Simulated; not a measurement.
# Zn4Sc4, a composed functional: a self-consistent calculation at fixed positions

Program: an electronic-structure code (development build), plane waves with its own PAW datasets. The cell is strained, with displaced atoms. It was generated, and needn't be a real material.

## Input

Lengths are in Å, energies in eV and positions fractional. Keys for the starting density, mixing and convergence are left out.

```yaml
crystal:
  lattice:
    - [6.569989, 0.017716, -0.034158]
    - [0.017716, 6.668157, 0.028303]
    - [-0.017079, 0.014151, 3.386815]
  atoms:
    - { symbol: Zn, position: [0.248991, 0.23864, 0.449103] }
    - { symbol: Zn, position: [0.261867, 0.739679, 0.487723] }
    - { symbol: Zn, position: [0.743414, 0.256671, 0.516684] }
    - { symbol: Zn, position: [0.745868, 0.754058, 0.482693] }
    - { symbol: Sc, position: [0.00301, 0.023349, 0.00428] }
    - { symbol: Sc, position: [0.0037, 0.504179, 0.033984] }
    - { symbol: Sc, position: [0.480098, 0.968333, 0.020643] }
    - { symbol: Sc, position: [0.489005, 0.502894, 0.966552] }
kpoints:
  mp_grid: { grid: [2, 2, 4], shift: [0, 0, 0] }
magnetization:
  spin_polarized: false
scf:
  occupations: { method: fermi_dirac }
hamiltonian:
  pseudopotentials: { kind: paw }
  xc:
    exchange: hjs_pbesol
    correlation: pbesol
    exx: { coeff: 0.272, omega: 0.275 }
basis:
  ecutwfc: 420
```

## Result

The hybrid ran on the mesh above. Its free energy and density were then corrected to a 3×3×5 mesh, by adding the change that a PBEsol run showed between the two meshes.

- Free energy: -21650.2827 eV per cell, -2706.2853 eV per atom (its zero depends on the PAW datasets)
- Valence electrons: 92
- k-points at the start of the run: 12
- Spin: not polarised

Electrons near each atom are the smooth valence density's integral over a sphere (radii in Å: Zn 1.40, Sc 1.40). The spheres may overlap, only waves up to 11 Å⁻¹ are summed, and the values aren't ionic charges.

| Atom | Electrons |
|---|---|
| Zn 1 | 11.41 |
| Zn 2 | 11.47 |
| Zn 3 | 11.31 |
| Zn 4 | 11.34 |
| Sc 5 | 9.45 |
| Sc 6 | 9.43 |
| Sc 7 | 9.51 |
| Sc 8 | 9.47 |

Long-wave Fourier components of the smooth valence density, as its integral over the cell times exp(-iG·r), in electrons:

| h k l | d, Å | Re | Im |
|---|---|---|---|
| 0 1 0 | 6.668 | -0.40 | 0.93 |
| 1 0 0 | 6.570 | -1.41 | -2.25 |
| 1 1 0 | 4.692 | 0.36 | -4.18 |
| 1 -1 0 | 4.667 | 0.02 | 2.86 |
| 0 0 1 | 3.387 | -8.47 | -4.72 |
| 0 2 0 | 3.334 | -9.37 | -1.17 |
| 2 0 0 | 3.285 | -8.97 | 2.05 |
| 0 1 1 | 3.030 | 0.08 | -0.98 |
| 1 0 -1 | 3.023 | 4.62 | 0.14 |
| 0 1 -1 | 3.009 | 0.20 | 1.34 |
| 1 0 1 | 2.998 | -2.13 | -3.81 |
| 1 2 0 | 2.980 | -1.81 | -5.78 |
| 1 -2 0 | 2.967 | 4.60 | 2.71 |
| 2 1 0 | 2.953 | -2.20 | 1.25 |

This state isn't known to be the ground state.
